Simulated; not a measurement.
# BiKCl2, a composed functional: a self-consistent calculation at fixed positions

Program: an electronic-structure code (development build), plane waves with its own PAW datasets. The cell is a known structure type with other elements put in, at an estimated volume. It was generated, and needn't be a real material.

## Input

Lengths are in Å, energies in eV and positions fractional. Keys for the starting density, mixing and convergence are left out.

```yaml
crystal:
  lattice:
    - [4.331465, 0.0, 0.0]
    - [-2.165732, 3.751163, 0.0]
    - [-2.165732, 1.250384, 7.797027]
  atoms:
    - { symbol: Bi, position: [0.5, 0.5, 0.5] }
    - { symbol: K, position: [0.0, 0.0, 0.0] }
    - { symbol: Cl, position: [0.23852, 0.76148, 0.71556] }
    - { symbol: Cl, position: [0.76148, 0.23852, 0.28444] }
kpoints:
  mp_grid: { grid: [5, 5, 3], shift: [0.5, 0.5, 0.0] }
magnetization:
  spin_polarized: false
scf:
  occupations: { method: fermi_dirac, width: 0.077 }
  lower_state_search: "off"
hamiltonian:
  pseudopotentials: { kind: paw }
  xc: { exchange: r2scan, correlation: pbe }
basis:
  ecutwfc: 500
```

## Result

- Free energy: -16122.0451 eV per cell, -4030.5113 eV per atom (its zero depends on the PAW datasets)
- Energy extrapolated to zero smearing: -16122.0204 eV per cell
- Valence electrons: 38
- k-points at the start of the run: 24
- Spin: not polarised

Electrons near each atom are the smooth valence density's integral over a sphere (radii in Å: Bi 1.40, K 1.40, Cl 1.28). The spheres may overlap, only waves up to 11 Å⁻¹ are summed, and the values aren't ionic charges.

| Atom | Electrons |
|---|---|
| Bi 1 | 12.59 |
| K 2 | 7.81 |
| Cl 3 | 6.21 |
| Cl 4 | 6.21 |

Long-wave Fourier components of the smooth valence density, as its integral over the cell times exp(-iG·r), in electrons:

| h k l | d, Å | Re | Im |
|---|---|---|---|
| 0 0 1 | 7.797 | -8.17 | 0.00 |
| 0 0 2 | 3.898 | 7.21 | 0.00 |
| 1 0 0 | 3.704 | -2.95 | 0.00 |
| 1 -1 -1 | 3.704 | -2.94 | 0.00 |
| 0 1 0 | 3.704 | -2.95 | 0.00 |
| 0 1 1 | 3.572 | 6.43 | 0.00 |
| 1 0 -1 | 3.572 | 6.43 | 0.00 |
| 1 -1 0 | 3.572 | 6.42 | 0.00 |
| 1 0 1 | 3.157 | 20.8 | 0.00 |
| 1 -1 -2 | 3.157 | 20.8 | 0.00 |
| 0 1 -1 | 3.157 | 20.8 | 0.00 |
| 1 -1 1 | 2.926 | -0.34 | 0.00 |
| 0 1 2 | 2.926 | -0.35 | 0.00 |
| 1 0 -2 | 2.926 | -0.35 | 0.00 |

This state isn't known to be the ground state.
